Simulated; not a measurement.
# LiCs2F6Ga, r2SCAN: a self-consistent calculation at fixed positions

Program: an electronic-structure code (development build), plane waves with its own PAW datasets. The cell is strained, with displaced atoms. It was generated, and needn't be a real material.

## Input

Lengths are in Å, energies in eV and positions fractional. Keys for the starting density, mixing and convergence are left out.

```yaml
crystal:
  lattice:
    - [3.006345, 5.343984, -0.284846]
    - [-3.255101, 5.487603, -0.331838]
    - [0.038247, -0.28978, 5.112323]
  atoms:
    - { symbol: Li, position: [0.966391, 0.018861, 0.505242] }
    - { symbol: Cs, position: [0.33844, 0.342272, 0.270786] }
    - { symbol: Cs, position: [0.660731, 0.686202, 0.727554] }
    - { symbol: F, position: [0.159674, 0.131179, 0.768042] }
    - { symbol: F, position: [0.722401, 0.136341, 0.756008] }
    - { symbol: F, position: [0.151771, 0.72086, 0.75759] }
    - { symbol: F, position: [0.248387, 0.869235, 0.232921] }
    - { symbol: F, position: [0.849463, 0.868593, 0.243061] }
    - { symbol: F, position: [0.84934, 0.305252, 0.243573] }
    - { symbol: Ga, position: [0.006781, 0.967592, 0.000511] }
kpoints:
  mp_grid: { grid: [4, 3, 4], shift: [0.5, 0.5, 0.5] }
magnetization:
  spin_polarized: false
scf:
  occupations: { method: cold, width: 0.0768 }
  lower_state_search: "off"
hamiltonian:
  pseudopotentials: { kind: paw }
  xc: r2scan
basis:
  ecutwfc: 500
```

## Result

- Free energy: -20238.1257 eV per cell, -2023.8126 eV per atom (its zero depends on the PAW datasets)
- Energy extrapolated to zero smearing: -20238.1257 eV per cell
- Valence electrons: 76
- k-points at the start of the run: 24
- Spin: not polarised

Electrons near each atom are the smooth valence density's integral over a sphere (radii in Å: Li 1.40, Cs 1.40, F 0.96, Ga 1.40). The spheres may overlap, only waves up to 11 Å⁻¹ are summed, and the values aren't ionic charges.

| Atom | Electrons |
|---|---|
| Li 1 | 3.83 |
| Cs 2 | 6.69 |
| Cs 3 | 6.70 |
| F 4 | 6.71 |
| F 5 | 6.74 |
| F 6 | 6.78 |
| F 7 | 6.83 |
| F 8 | 6.75 |
| F 9 | 6.71 |
| Ga 10 | 13.35 |

Long-wave Fourier components of the smooth valence density, as the integral over the cell of the density times exp(-iG·r), in electrons:

| h k l | d, Å | Re | Im |
|---|---|---|---|
| 0 1 0 | 5.518 | 21.8 | 2.48 |
| 1 1 0 | 5.386 | 21.6 | 2.44 |
| 1 0 0 | 5.308 | 20.9 | -0.30 |
| 0 0 1 | 5.087 | 9.51 | 0.03 |
| 1 1 -1 | 3.926 | 7.73 | 1.56 |
| 0 1 -1 | 3.873 | 10.8 | 0.57 |
| 1 0 -1 | 3.760 | 8.53 | -0.28 |
| 0 1 1 | 3.620 | 8.08 | 3.71 |
| 1 0 1 | 3.591 | 10.0 | -3.10 |
| 1 1 1 | 3.506 | 9.25 | -0.07 |
| 1 2 0 | 3.176 | 8.17 | 4.70 |
| 1 -1 0 | 3.128 | 8.74 | -3.16 |
| 2 1 0 | 3.056 | 8.99 | -0.75 |
| 1 2 -1 | 2.831 | 3.78 | 2.60 |

This state isn't known to be the ground state.
